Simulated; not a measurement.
# SrFe2As2, r2SCAN: a self-consistent calculation at fixed positions

Program: an electronic-structure code (development build), plane waves with its own PAW datasets. The cell is a known structure type with other elements put in, then strained and with its atoms displaced. It was generated, and needn't be a real material.

## Input

Lengths are in Å, energies in eV and positions fractional. Keys for the starting density, mixing and convergence are left out.

```yaml
crystal:
  lattice:
    - [-2.727291, 2.699679, 0.000969]
    - [0.008406, 2.710298, 5.952499]
    - [2.736594, 2.709077, 0.004429]
  atoms:
    - { symbol: Sr, position: [0.118342, 0.962811, 0.989242] }
    - { symbol: Fe, position: [0.762766, 0.517745, 0.264895] }
    - { symbol: Fe, position: [0.256295, 0.537989, 0.768136] }
    - { symbol: As, position: [0.641974, 0.717982, 0.614412] }
    - { symbol: As, position: [0.329899, 0.313735, 0.277035] }
kpoints:
  mp_grid: { grid: [5, 3, 5], shift: [0.0, 0.0, 0.0] }
magnetization:
  spin_polarized: false
scf:
  occupations: { method: tetrahedron }
  lower_state_search: "off"
hamiltonian:
  pseudopotentials: { kind: paw }
  xc: r2scan
basis:
  ecutwfc: 500
```

## Result

- Free energy: -22256.3396 eV per cell, -4451.2679 eV per atom (its zero depends on the PAW datasets)
- Valence electrons: 72
- k-points at the start of the run: 38
- Spin: not polarised

Electrons near each atom are the smooth valence density's integral over a sphere (radii in Å: Sr 1.40, Fe 1.40, As 1.40). The spheres may overlap, only waves up to 11 Å⁻¹ are summed, and the values aren't ionic charges.

| Atom | Electrons |
|---|---|
| Sr 1 | 8.13 |
| Fe 2 | 16.40 |
| Fe 3 | 16.60 |
| As 4 | 14.95 |
| As 5 | 14.74 |

Long-wave Fourier components of the smooth valence density, as its integral over the cell times exp(-iG·r), in electrons:

| h k l | d, Å | Re | Im |
|---|---|---|---|
| 0 1 0 | 5.950 | -29.0 | 7.71 |
| 0 1 1 | 3.666 | -11.6 | -1.52 |
| 0 0 1 | 3.661 | -4.52 | -3.32 |
| 1 1 0 | 3.653 | -8.19 | -2.93 |
| 1 0 0 | 3.651 | -7.88 | -5.04 |
| 0 2 0 | 2.975 | 9.03 | -2.44 |
| 0 2 1 | 2.766 | 23.1 | 3.18 |
| 0 1 -1 | 2.760 | 22.0 | -7.31 |
| 1 2 0 | 2.759 | 19.4 | -2.19 |
| 1 -1 0 | 2.757 | 18.4 | -0.22 |
| 1 0 -1 | 2.732 | -0.58 | -8.72 |
| 1 1 1 | 2.704 | 0.90 | 11.6 |
| 1 -1 -1 | 2.484 | 17.8 | 1.93 |
| 1 1 -1 | 2.482 | 17.1 | -2.35 |

This state isn't known to be the ground state.
